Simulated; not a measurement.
# Zn4Sc4, a composed functional: a self-consistent calculation at fixed positions

Program: an electronic-structure code (development build), plane waves with its own PAW datasets. The cell is strained, with displaced atoms. It was generated, and needn't be a real material.

## Input

Lengths are in Å, energies in eV and positions fractional. Keys for the starting density, mixing and convergence are left out.

```yaml
crystal:
  lattice:
    - [6.67949, 0.065461, 0.083513]
    - [0.065461, 6.641429, 0.091019]
    - [0.041756, 0.04551, 3.407018]
  atoms:
    - { symbol: Zn, position: [0.267364, 0.208212, 0.461252] }
    - { symbol: Zn, position: [0.263779, 0.748132, 0.460294] }
    - { symbol: Zn, position: [0.774323, 0.234201, 0.490746] }
    - { symbol: Zn, position: [0.727117, 0.759935, 0.501783] }
    - { symbol: Sc, position: [0.022249, 0.984387, 0.963622] }
    - { symbol: Sc, position: [0.956339, 0.505027, 0.9075] }
    - { symbol: Sc, position: [0.488427, 0.989302, 0.026034] }
    - { symbol: Sc, position: [0.500192, 0.50296, 0.95702] }
kpoints:
  mp_grid: { grid: [3, 3, 5], shift: [0.5, 0.0, 0.0] }
magnetization:
  spin_polarized: false
scf:
  occupations: { method: fermi_dirac }
  lower_state_search: "off"
hamiltonian:
  pseudopotentials: { kind: paw }
  xc: { exchange: rpw86, correlation: pbe }
basis:
  ecutwfc: 420
```

## Result

- Free energy: -22018.7634 eV per cell, -2752.3454 eV per atom (its zero depends on the PAW datasets)
- Energy extrapolated to zero smearing: -22018.6352 eV per cell
- Valence electrons: 92
- k-points at the start of the run: 23
- Spin: not polarised

Electrons near each atom are the smooth valence density's integral over a sphere (radii in Å: Zn 1.40, Sc 1.40). The spheres may overlap, only waves up to 11 Å⁻¹ are summed, and the values aren't ionic charges.

| Atom | Electrons |
|---|---|
| Zn 1 | 11.36 |
| Zn 2 | 11.41 |
| Zn 3 | 11.32 |
| Zn 4 | 11.42 |
| Sc 5 | 9.52 |
| Sc 6 | 9.54 |
| Sc 7 | 9.66 |
| Sc 8 | 9.52 |

Long-wave Fourier components of the smooth valence density, as its integral over the cell times exp(-iG·r), in electrons:

| h k l | d, Å | Re | Im |
|---|---|---|---|
| 1 0 0 | 6.677 | -2.50 | 0.45 |
| 0 1 0 | 6.639 | 4.48 | 2.48 |
| 1 1 0 | 4.753 | 0.43 | -7.53 |
| 1 -1 0 | 4.663 | -0.39 | -2.53 |
| 0 0 1 | 3.405 | -9.39 | 1.30 |
| 2 0 0 | 3.338 | -8.60 | 6.35 |
| 0 2 0 | 3.319 | -7.13 | -3.79 |
| 1 0 1 | 3.064 | -4.27 | 4.20 |
| 0 1 1 | 3.063 | -3.10 | -4.39 |
| 2 1 0 | 3.006 | 2.54 | -2.66 |
| 1 0 -1 | 3.004 | 4.94 | -4.71 |
| 0 1 -1 | 2.998 | -1.71 | 6.31 |
| 1 2 0 | 2.995 | -2.37 | -0.10 |
| 2 -1 0 | 2.960 | -7.95 | -4.35 |

This state isn't known to be the ground state.
